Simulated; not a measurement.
# Ag4O4Ni2, PBE +U: a self-consistent calculation at fixed positions

Program: an electronic-structure code (development build), plane waves with its own PAW datasets. The cell matches entry 1528977 of the Crystallography Open Database, at 1.041 times its volume per atom.

## Input

Lengths are in Å, energies in eV and positions fractional. Keys for the starting density, mixing and convergence are left out.

```yaml
crystal:
  lattice:
    - [1.47720739, 0.85286695, 8.13953487]
    - [-2.95441479, 1.7057339, 16.27906974]
    - [0.0, -1.7057339, 8.13953487]
  atoms:
    - { symbol: Ag, position: [0.2137, 0.10685, 0.2137] }
    - { symbol: Ag, position: [0.2137, 0.60685, 0.2137] }
    - { symbol: Ag, position: [0.7863, 0.39315, 0.7863] }
    - { symbol: Ag, position: [0.7863, 0.89315, 0.7863] }
    - { symbol: O, position: [0.3762, 0.1881, 0.3762] }
    - { symbol: O, position: [0.3762, 0.6881, 0.3762] }
    - { symbol: O, position: [0.6238, 0.3119, 0.6238] }
    - { symbol: O, position: [0.6238, 0.8119, 0.6238] }
    - { symbol: Ni, position: [0.0, 0.0, 0.0] }
    - { symbol: Ni, position: [0.0, 0.5, 0.0] }
kpoints:
  mp_grid: { grid: [7, 4, 7], shift: [0.5, 0.5, 0.5] }
magnetization:
  spin_polarized: true
scf:
  occupations: { method: cold, width: 0.0389 }
hamiltonian:
  pseudopotentials: { kind: paw }
  xc: pbe
  hubbard:
    projectors: all-electron-ortho-atomic
    sites: [{ species: Ni, l: d, u_eff: 4.48 }]
basis:
  ecutwfc: 420
```

## Result

- Free energy: -44302.1232 eV per cell, -4430.2123 eV per atom (its zero depends on the PAW datasets)
- Energy extrapolated to zero smearing: -44302.1233 eV per cell
- Valence electrons: 136
- k-points at the start of the run: 56
- Spin: collinear
- Total spin moment of the cell: about 2.3 μB

Electrons near each atom are the smooth valence density's integral over a sphere (radii in Å: Ag 1.40, O 0.95, Ni 1.38). The spheres may overlap, only waves up to 11 Å⁻¹ are summed, and the values aren't ionic charges. The spin moments are the program's own, from other spheres that don't overlap.

| Atom | Electrons | Spin moment, μB |
|---|---|---|
| Ag 1 | 17.98 | -0.01 |
| Ag 2 | 17.98 | -0.01 |
| Ag 3 | 17.98 | -0.01 |
| Ag 4 | 17.98 | -0.01 |
| O 5 | 5.59 | -0.12 |
| O 6 | 5.59 | -0.12 |
| O 7 | 5.59 | -0.12 |
| O 8 | 5.59 | -0.12 |
| Ni 9 | 18.07 | 1.31 |
| Ni 10 | 18.07 | 1.31 |

Long-wave Fourier components of the smooth valence density, as its integral over the cell times exp(-iG·r), in electrons:

| h k l | d, Å | Re | Im |
|---|---|---|---|
| 1 2 1 | 8.139 | 5.19 | 0.00 |
| 2 4 2 | 4.070 | 17.5 | 0.00 |
| 3 6 3 | 2.713 | 54.3 | 0.00 |
| 1 0 0 | 2.545 | 23.6 | 0.00 |
| 0 0 1 | 2.545 | 23.6 | 0.00 |
| 0 2 0 | 2.545 | 23.5 | 0.00 |
| 0 2 1 | 2.504 | -14.3 | 0.00 |
| 1 2 0 | 2.504 | -14.3 | 0.00 |
| 1 0 1 | 2.504 | -14.2 | 0.00 |
| 2 2 1 | 2.360 | 34.0 | 0.00 |
| 1 2 2 | 2.360 | 34.0 | 0.00 |
| 1 4 1 | 2.360 | 34.0 | 0.00 |
| 1 4 2 | 2.266 | 68.8 | 0.00 |
| 2 4 1 | 2.266 | 68.8 | 0.00 |

This state isn't known to be the ground state.
